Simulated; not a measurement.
# Ti2Pb2O6, r2SCAN +U: a self-consistent calculation at fixed positions

Program: an electronic-structure code (development build), plane waves with its own PAW datasets. The cell matches entry 1525905 of the Crystallography Open Database, at 1.044 times its volume per atom.

## Input

Lengths are in Å, energies in eV and positions fractional. Keys for the starting density, mixing and convergence are left out.

```yaml
crystal:
  lattice:
    - [3.956576, 0.0, 4.21089428]
    - [0.0, 3.956576, 0.0]
    - [3.956576, 0.0, -4.21089428]
  atoms:
    - { symbol: Ti, position: [0.01685, 0.0, 0.98315] }
    - { symbol: Ti, position: [0.51685, 0.0, 0.48315] }
    - { symbol: Pb, position: [0.0, 0.5, 0.5] }
    - { symbol: Pb, position: [0.5, 0.5, 0.0] }
    - { symbol: O, position: [0.3044, 0.0, 0.6956] }
    - { symbol: O, position: [0.8044, 0.0, 0.1956] }
    - { symbol: O, position: [0.30615, 0.0, 0.19385] }
    - { symbol: O, position: [0.80615, 0.0, 0.69385] }
    - { symbol: O, position: [0.05615, 0.5, 0.94385] }
    - { symbol: O, position: [0.55615, 0.5, 0.44385] }
kpoints:
  mp_grid: { grid: [3, 5, 3], shift: [0.0, 0.0, 0.0] }
magnetization:
  spin_polarized: true
scf:
  occupations: { method: fermi_dirac }
hamiltonian:
  pseudopotentials: { kind: paw }
  xc: r2scan
  hubbard:
    projectors: all-electron-ortho-atomic
    sites: [{ species: Ti, l: d, u_eff: 1.8 }]
basis:
  ecutwfc: 500
```

## Result

- Free energy: -32268.6238 eV per cell, -3226.8624 eV per atom (its zero depends on the PAW datasets)
- Energy extrapolated to zero smearing: -32268.6238 eV per cell
- Valence electrons: 88
- k-points at the start of the run: 12
- Spin: collinear, with every site's spin moment under 0.01 μB

Electrons near each atom are the smooth valence density's integral over a sphere (radii in Å: Ti 1.40, Pb 1.40, O 0.95). The spheres may overlap, only waves up to 11 Å⁻¹ are summed, and the values aren't ionic charges.

| Atom | Electrons |
|---|---|
| Ti 1 | 11.72 |
| Ti 2 | 11.72 |
| Pb 3 | 11.78 |
| Pb 4 | 11.78 |
| O 5 | 5.71 |
| O 6 | 5.71 |
| O 7 | 5.73 |
| O 8 | 5.73 |
| O 9 | 5.73 |
| O 10 | 5.73 |

Long-wave Fourier components of the smooth valence density, as its integral over the cell times exp(-iG·r), in electrons:

| h k l | d, Å | Re | Im |
|---|---|---|---|
| 1 0 -1 | 4.211 | 5.64 | -10.6 |
| 0 1 0 | 3.957 | 8.60 | 0.00 |
| 1 0 1 | 3.957 | 8.60 | 0.00 |
| 0 0 2 | 2.883 | 21.0 | -2.67 |
| 1 1 -1 | 2.883 | 21.0 | 2.67 |
| 1 -1 -1 | 2.883 | 21.0 | 2.67 |
| 2 0 0 | 2.883 | 21.0 | 2.67 |
| 1 1 1 | 2.798 | 18.6 | 0.00 |
| 1 -1 1 | 2.798 | 18.6 | 0.00 |
| 0 1 2 | 2.330 | -16.8 | -11.9 |
| 0 1 -2 | 2.330 | -16.8 | 11.9 |
| 2 1 0 | 2.330 | -16.8 | 11.9 |
| 2 -1 0 | 2.330 | -16.8 | 11.9 |
| 2 0 -2 | 2.105 | 21.9 | -23.5 |

This state isn't known to be the ground state.
